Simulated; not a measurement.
# Co2O2, LDA +U: a self-consistent calculation at fixed positions

Program: an electronic-structure code (development build), plane waves with its own PAW datasets. The cell is a known structure type with other elements put in, at an estimated volume. It was generated, and needn't be a real material.

## Input

Lengths are in Å, energies in eV and positions fractional. Keys for the starting density, mixing and convergence are left out.

```yaml
crystal:
  lattice:
    - [4.3459248, 2.1729624, 2.1729624]
    - [2.1729624, 4.3459248, 2.1729624]
    - [2.1729624, 2.1729624, 4.3459248]
  atoms:
    - { symbol: Co, position: [0.0, 0.0, 0.0], spin: 3.0 }
    - { symbol: Co, position: [0.5, 0.5, 0.5], spin: -3.0 }
    - { symbol: O, position: [0.25, 0.25, 0.25] }
    - { symbol: O, position: [0.75, 0.75, 0.75] }
kpoints:
  mp_grid: { grid: [7, 7, 7], shift: [0.5, 0.5, 0.5] }
magnetization:
  spin_polarized: true
scf:
  occupations: { method: fermi_dirac }
hamiltonian:
  pseudopotentials: { kind: paw }
  xc: lda
  hubbard:
    projectors: all-electron-ortho-atomic
    sites: [{ species: Co, l: d, u_eff: 2.03 }]
basis:
  ecutwfc: 420
```

## Result

- Free energy: -11231.0467 eV per cell, -2807.7617 eV per atom (its zero depends on the PAW datasets)
- Energy extrapolated to zero smearing: -11231.0455 eV per cell
- Valence electrons: 46
- k-points at the start of the run: 44
- Spin: collinear
- Total spin moment of the cell: about 0.0 μB

Electrons near each atom are the smooth valence density's integral over a sphere (radii in Å: Co 1.39, O 0.95). The spheres may overlap, only waves up to 11 Å⁻¹ are summed, and the values aren't ionic charges. The spin moments are the program's own, from other spheres that don't overlap.

| Atom | Electrons | Spin moment, μB |
|---|---|---|
| Co 1 | 16.33 | 2.46 |
| Co 2 | 16.33 | -2.46 |
| O 3 | 5.67 | 0.00 |
| O 4 | 5.67 | 0.00 |

Long-wave Fourier components of the smooth valence density, as its integral over the cell times exp(-iG·r), in electrons:

| h k l | d, Å | Re | Im |
|---|---|---|---|
| 2 2 2 | 2.509 | 14.9 | 0.00 |
| 1 0 1 | 2.509 | 14.8 | 0.00 |
| 0 1 1 | 2.509 | 14.8 | 0.00 |
| 1 1 0 | 2.509 | 14.8 | 0.00 |
| 1 1 2 | 2.173 | 27.1 | 0.00 |
| 1 2 1 | 2.173 | 27.1 | 0.00 |
| 2 1 1 | 2.173 | 27.1 | 0.00 |
| 0 1 -1 | 1.536 | 18.2 | 0.00 |
| 2 3 3 | 1.536 | 18.6 | 0.00 |
| 3 2 3 | 1.536 | 18.6 | 0.00 |
| 3 3 2 | 1.536 | 18.6 | 0.00 |
| 1 0 -1 | 1.536 | 18.2 | 0.00 |
| 1 -1 0 | 1.536 | 18.2 | 0.00 |
| 3 3 4 | 1.310 | 9.39 | 0.00 |

This state isn't known to be the ground state.
